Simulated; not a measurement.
# HgO2Rb2P, HSE06: a self-consistent calculation at fixed positions

Program: an electronic-structure code (development build), plane waves with its own PAW datasets. The cell is a crystal's, with a point defect. It was generated, and needn't be a real material.

## Input

Lengths are in Å, energies in eV and positions fractional. Keys for the starting density, mixing and convergence are left out.

```yaml
crystal:
  lattice:
    - [0.086738, 4.32054, 0.065758]
    - [4.153827, 0.086738, -0.067652]
    - [2.23665, 2.090529, -7.437616]
  atoms:
    - { symbol: Hg, position: [0.012951, 0.999111, 0.007143] }
    - { symbol: O, position: [0.120007, 0.059659, 0.736095] }
    - { symbol: O, position: [0.869103, 0.923961, 0.256626] }
    - { symbol: Rb, position: [0.380804, 0.28109, 0.361504] }
    - { symbol: Rb, position: [0.682715, 0.667045, 0.666676] }
    - { symbol: P, position: [0.983946, 0.433009, 0.056985] }
kpoints:
  mp_grid: { grid: [3, 3, 1], shift: [0, 0, 0] }
magnetization:
  spin_polarized: false
scf:
  occupations: { method: fermi_dirac, width: 0.0103 }
hamiltonian:
  pseudopotentials: { kind: paw }
  xc: hse06
basis:
  ecutwfc: 420
```

## Result

The hybrid ran on the mesh above. Its free energy and density were then corrected to a 4×5×3 mesh, by adding the change that a PBE run showed between the two meshes.

- Free energy: -22240.2692 eV per cell, -3706.7115 eV per atom (its zero depends on the PAW datasets)
- Valence electrons: 55
- k-points at the start of the run: 5
- Spin: not polarised

Electrons near each atom are the smooth valence density's integral over a sphere (radii in Å: Hg 1.40, O 0.95, Rb 1.40, P 1.39). The spheres may overlap, only waves up to 11 Å⁻¹ are summed, and the values aren't ionic charges.

| Atom | Electrons |
|---|---|
| Hg 1 | 19.61 |
| O 2 | 5.57 |
| O 3 | 5.68 |
| Rb 4 | 7.51 |
| Rb 5 | 7.48 |
| P 6 | 5.62 |

Long-wave Fourier components of the smooth valence density, as its integral over the cell times exp(-iG·r), in electrons:

| h k l | d, Å | Re | Im |
|---|---|---|---|
| 0 0 1 | 7.431 | 12.8 | -1.49 |
| 1 0 0 | 4.180 | 19.0 | 0.59 |
| 1 0 1 | 4.111 | 21.2 | -1.10 |
| 0 1 1 | 4.031 | 9.39 | -0.89 |
| 0 1 0 | 3.963 | 17.8 | -1.29 |
| 0 0 2 | 3.716 | 2.56 | -2.88 |
| 1 0 -1 | 3.306 | 17.2 | -0.71 |
| 0 1 2 | 3.234 | 11.1 | -1.50 |
| 1 0 2 | 3.205 | 15.0 | -7.11 |
| 0 1 -1 | 3.131 | 15.0 | 1.12 |
| 1 1 1 | 3.056 | 27.5 | -1.98 |
| 1 -1 0 | 2.931 | 26.2 | -3.46 |
| 1 1 2 | 2.828 | 1.59 | -1.23 |
| 1 1 0 | 2.824 | 8.99 | -1.27 |

This state isn't known to be the ground state.
